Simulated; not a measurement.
# NdAg2, a composed functional: a self-consistent calculation at fixed positions

Program: an electronic-structure code (development build), plane waves with its own PAW datasets. The cell matches entry 1509678 of the Crystallography Open Database, at 0.994 times its volume per atom.

## Input

Lengths are in Å, energies in eV and positions fractional. Keys for the starting density, mixing and convergence are left out.

```yaml
crystal:
  lattice:
    - [4.77960701, 0.0, 0.0]
    - [-2.38980351, 4.13926542, 0.0]
    - [0.0, 0.0, 7.04615275]
  atoms:
    - { symbol: Nd, position: [0.0, 0.0, 0.0], spin: 2.1 }
    - { symbol: Ag, position: [0.3333, 0.6667, 0.5] }
    - { symbol: Ag, position: [0.6666, 0.3333, 0.5] }
  symmetry: { detect: false, time_reversal: true }
kpoints:
  mp_grid: { grid: [3, 3, 2], shift: [0, 0, 0] }
magnetization:
  spin_polarized: true
scf:
  occupations: { method: fermi_dirac }
hamiltonian:
  pseudopotentials: { kind: paw }
  xc:
    exchange: hjs_pbesol
    correlation: pbesol
    exx: { coeff: 0.281, omega: 0.255 }
basis:
  ecutwfc: 420
```

## Result

The hybrid ran on the mesh above. Its free energy and density were then corrected to a 4×4×3 mesh, by adding the change that a PBEsol run showed between the two meshes.

- Free energy: -22358.1751 eV per cell, -7452.7250 eV per atom (its zero depends on the PAW datasets)
- Valence electrons: 52
- k-points at the start of the run: 10
- Spin: collinear
- Total spin moment of the cell: about 4.5 μB

Electrons near each atom are the smooth valence density's integral over a sphere (radii in Å: Nd 1.40, Ag 1.40). The spheres may overlap, only waves up to 11 Å⁻¹ are summed, and the values aren't ionic charges. The spin moments are the program's own, from other spheres that don't overlap.

| Atom | Electrons | Spin moment, μB |
|---|---|---|
| Nd 1 | 11.52 | 4.13 |
| Ag 2 | 17.96 | 0.01 |
| Ag 3 | 17.96 | 0.01 |

Long-wave Fourier components of the smooth valence density, as its integral over the cell times exp(-iG·r), in electrons:

| h k l | d, Å | Re | Im |
|---|---|---|---|
| 0 0 1 | 7.046 | -23.4 | 0.00 |
| 0 1 0 | 4.139 | -6.21 | 0.00 |
| 1 -1 0 | 4.139 | -6.22 | 0.00 |
| 1 0 0 | 4.139 | -6.22 | 0.00 |
| 0 1 1 | 3.569 | 22.1 | 0.00 |
| 0 1 -1 | 3.569 | 22.1 | 0.00 |
| 1 -1 1 | 3.569 | 22.1 | 0.00 |
| 1 -1 -1 | 3.569 | 22.1 | 0.00 |
| 1 0 1 | 3.569 | 22.1 | 0.00 |
| 1 0 -1 | 3.569 | 22.1 | 0.00 |
| 0 0 2 | 3.523 | 36.0 | 0.00 |
| 0 1 2 | 2.683 | -5.56 | 0.00 |
| 0 1 -2 | 2.683 | -5.56 | 0.00 |
| 1 -1 2 | 2.683 | -5.57 | 0.00 |

This state isn't known to be the ground state. An open f shell has many self-consistent states, and a run often ends in a higher one.
